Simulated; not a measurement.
# K3Bi3Na3, r2SCAN with spin-orbit coupling: a self-consistent calculation at fixed positions

Program: an electronic-structure code (development build), plane waves with its own PAW datasets. The cell is a known structure type with other elements put in, at an estimated volume. It was generated, and needn't be a real material.

## Input

Lengths are in Å, energies in eV and positions fractional. Keys for the starting density, mixing and convergence are left out.

```yaml
crystal:
  lattice:
    - [4.245681, 7.353732, 0.0]
    - [-4.245681, 7.353732, 0.0]
    - [0.0, 0.0, 5.031955]
  atoms:
    - { symbol: K, position: [0.4195, 0.5805, 0.0] }
    - { symbol: K, position: [0.5805, 0.0, 0.0] }
    - { symbol: K, position: [0.0, 0.4195, 0.0] }
    - { symbol: Bi, position: [0.0, 0.0, 0.0] }
    - { symbol: Na, position: [0.241, 0.0, 0.5] }
    - { symbol: Na, position: [0.0, 0.759, 0.5] }
    - { symbol: Na, position: [0.759, 0.241, 0.5] }
    - { symbol: Bi, position: [0.6667, 0.6666, 0.5] }
    - { symbol: Bi, position: [0.3333, 0.3334, 0.5] }
kpoints:
  mp_grid: { grid: [3, 3, 4], shift: [0.0, 0.0, 0.5] }
magnetization:
  noncollinear: true
  spin_orbit: true
scf:
  occupations: { method: fermi_dirac, width: 0.1434 }
hamiltonian:
  pseudopotentials: { kind: paw_fr }
  xc: r2scan
basis:
  ecutwfc: 500
```

## Result

- Free energy: -46227.8639 eV per cell, -5136.4293 eV per atom (its zero depends on the PAW datasets)
- Energy extrapolated to zero smearing: -46227.6415 eV per cell
- Valence electrons: 99
- k-points at the start of the run: 8
- Spin: spinor wavefunctions, with every site's spin moment under 0.01 μB

Electrons near each atom are the smooth valence density's integral over a sphere (radii in Å: K 1.40, Bi 1.40, Na 1.40). The spheres may overlap, only waves up to 11 Å⁻¹ are summed, and the values aren't ionic charges.

| Atom | Electrons |
|---|---|
| K 1 | 7.85 |
| K 2 | 7.85 |
| K 3 | 7.85 |
| Bi 4 | 12.98 |
| Na 5 | 8.25 |
| Na 6 | 8.25 |
| Na 7 | 8.25 |
| Bi 8 | 12.95 |
| Bi 9 | 12.95 |

Long-wave Fourier components of the smooth valence density, as its integral over the cell times exp(-iG·r), in electrons:

| h k l | d, Å | Re | Im |
|---|---|---|---|
| 0 1 0 | 7.354 | 3.38 | 0.00 |
| 1 0 0 | 7.354 | 3.40 | 0.00 |
| 1 1 0 | 7.354 | 3.40 | 0.00 |
| 0 0 1 | 5.032 | -14.3 | 0.00 |
| 1 2 0 | 4.246 | 17.9 | -2.37 |
| 1 -1 0 | 4.246 | 17.9 | -2.37 |
| 2 1 0 | 4.246 | 17.9 | 2.37 |
| 0 1 1 | 4.153 | 8.21 | 0.00 |
| 0 1 -1 | 4.153 | 8.21 | 0.00 |
| 1 0 1 | 4.153 | 8.19 | 0.00 |
| 1 0 -1 | 4.153 | 8.19 | 0.00 |
| 1 1 1 | 4.153 | 8.19 | 0.00 |
| 1 1 -1 | 4.153 | 8.19 | 0.00 |
| 0 2 0 | 3.677 | 5.16 | 0.00 |

This state isn't known to be the ground state.
